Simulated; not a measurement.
# C2H6, PBE: a self-consistent calculation at fixed positions

Program: an electronic-structure code (development build), plane waves with its own PAW datasets. The system is an isolated atom, molecule or cluster in a periodic box.

## Input

Lengths are in Å, energies in eV and positions fractional. Keys for the starting density, mixing and convergence are left out.

```yaml
crystal:
  lattice:
    - [9.707594, 0.0, 0.0]
    - [0.0, 9.792417, 0.0]
    - [0.0, 0.0, 9.241361]
  atoms:
    - { symbol: C, position: [0.463476787, 0.5776379, 0.45812017] }
    - { symbol: C, position: [0.548131442, 0.451999229, 0.501304214] }
    - { symbol: H, position: [0.436875012, 0.638231784, 0.548596655] }
    - { symbol: H, position: [0.364929267, 0.539362515, 0.409071288] }
    - { symbol: H, position: [0.520342401, 0.633341883, 0.38334018] }
    - { symbol: H, position: [0.635070733, 0.444585323, 0.435711084] }
    - { symbol: H, position: [0.578269996, 0.464898294, 0.61665982] }
    - { symbol: H, position: [0.489695681, 0.361768216, 0.494822269] }
kpoints:
  mp_grid: { grid: [1, 1, 1], shift: [0.0, 0.0, 0.0] }
magnetization:
  spin_polarized: false
scf:
  occupations: { method: fixed }
  lower_state_search: "off"
hamiltonian:
  pseudopotentials: { kind: paw }
  xc: pbe
basis:
  ecutwfc: 420
```

## Result

- Free energy: -598.5087 eV per cell, -74.8136 eV per atom (its zero depends on the PAW datasets)
- Valence electrons: 14
- k-points at the start of the run: 1
- Spin: not polarised

Electrons near each atom are the smooth valence density's integral over a sphere (radii in Å: C 1.06, H 0.66). The spheres may overlap, only waves up to 11 Å⁻¹ are summed, and the values aren't ionic charges.

| Atom | Electrons |
|---|---|
| C 1 | 4.68 |
| C 2 | 4.70 |
| H 3 | 0.92 |
| H 4 | 0.84 |
| H 5 | 0.95 |
| H 6 | 0.94 |
| H 7 | 0.85 |
| H 8 | 0.93 |

Long-wave Fourier components of the smooth valence density, as its integral over the cell times exp(-iG·r), in electrons:

| h k l | d, Å | Re | Im |
|---|---|---|---|
| 0 1 0 | 9.792 | -11.6 | 1.06 |
| 1 0 0 | 9.708 | -12.2 | 0.41 |
| 0 0 1 | 9.241 | -12.4 | -1.58 |
| 1 1 0 | 6.894 | 11.5 | -1.52 |
| 1 -1 0 | 6.894 | 8.75 | 0.50 |
| 0 1 1 | 6.721 | 11.2 | 0.47 |
| 0 1 -1 | 6.721 | 9.51 | -2.06 |
| 1 0 1 | 6.693 | 10.4 | 0.95 |
| 1 0 -1 | 6.693 | 11.4 | -1.67 |
| 1 1 1 | 5.526 | -10.6 | 0.11 |
| 1 1 -1 | 5.526 | -9.95 | 2.32 |
| 1 -1 1 | 5.526 | -6.56 | -1.22 |
| 1 -1 -1 | 5.526 | -9.02 | 0.63 |
| 0 2 0 | 4.896 | 6.34 | -1.19 |

This state isn't known to be the ground state.
